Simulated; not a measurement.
# As4Ge4, r2SCAN: a self-consistent calculation at fixed positions

Program: an electronic-structure code (development build), plane waves with its own PAW datasets. The cell is strained, with displaced atoms. It was generated, and needn't be a real material.

## Input

Lengths are in Å, energies in eV and positions fractional. Keys for the starting density, mixing and convergence are left out.

```yaml
crystal:
  lattice:
    - [-1.955175, 1.939769, 2.940234]
    - [5.807477, 1.9198, 2.915977]
    - [1.935206, 5.757278, -2.913442]
  atoms:
    - { symbol: As, position: [0.898907, 0.217007, 0.259854] }
    - { symbol: As, position: [0.414439, 0.689067, 0.301334] }
    - { symbol: As, position: [0.398627, 0.202854, 0.826248] }
    - { symbol: As, position: [0.978732, 0.705922, 0.796671] }
    - { symbol: Ge, position: [0.039028, 0.983116, 0.015518] }
    - { symbol: Ge, position: [0.547163, 0.529986, 0.996682] }
    - { symbol: Ge, position: [0.540251, 0.001843, 0.474663] }
    - { symbol: Ge, position: [0.982742, 0.519345, 0.461086] }
kpoints:
  mp_grid: { grid: [5, 3, 3], shift: [0.5, 0.5, 0.0] }
magnetization:
  spin_polarized: false
scf:
  occupations: { method: gaussian, width: 0.0176 }
  lower_state_search: "off"
hamiltonian:
  pseudopotentials: { kind: paw }
  xc: r2scan
basis:
  ecutwfc: 500
```

## Result

- Free energy: -36667.3834 eV per cell, -4583.4229 eV per atom (its zero depends on the PAW datasets)
- Energy extrapolated to zero smearing: -36667.3834 eV per cell
- Valence electrons: 116
- k-points at the start of the run: 23
- Spin: not polarised

Electrons near each atom are the smooth valence density's integral over a sphere (radii in Å: As 1.40, Ge 1.40). The spheres may overlap, only waves up to 11 Å⁻¹ are summed, and the values aren't ionic charges.

| Atom | Electrons |
|---|---|
| As 1 | 14.09 |
| As 2 | 14.24 |
| As 3 | 13.97 |
| As 4 | 13.98 |
| Ge 5 | 12.95 |
| Ge 6 | 12.87 |
| Ge 7 | 12.73 |
| Ge 8 | 12.88 |

Long-wave Fourier components of the smooth valence density, as the integral over the cell of the density times exp(-iG·r), in electrons:

| h k l | d, Å | Re | Im |
|---|---|---|---|
| 0 1 0 | 6.451 | -1.73 | 4.41 |
| 0 0 1 | 6.411 | 5.49 | -7.33 |
| 0 1 1 | 5.452 | 0.14 | -1.41 |
| 1 0 0 | 4.020 | 2.01 | 0.02 |
| 0 1 -1 | 3.982 | 3.31 | -3.88 |
| 1 0 -1 | 3.496 | -4.40 | -4.96 |
| 1 1 0 | 3.491 | 2.82 | -0.83 |
| 1 -1 0 | 3.337 | -4.17 | -4.84 |
| 1 0 1 | 3.322 | 7.23 | -3.60 |
| 0 2 1 | 3.314 | -4.91 | -4.99 |
| 0 1 2 | 3.298 | -0.06 | -1.42 |
| 1 -1 -1 | 3.244 | 2.67 | -26.9 |
| 1 1 1 | 3.226 | 2.35 | -24.7 |
| 0 2 0 | 3.225 | 3.96 | -27.0 |

This state isn't known to be the ground state.
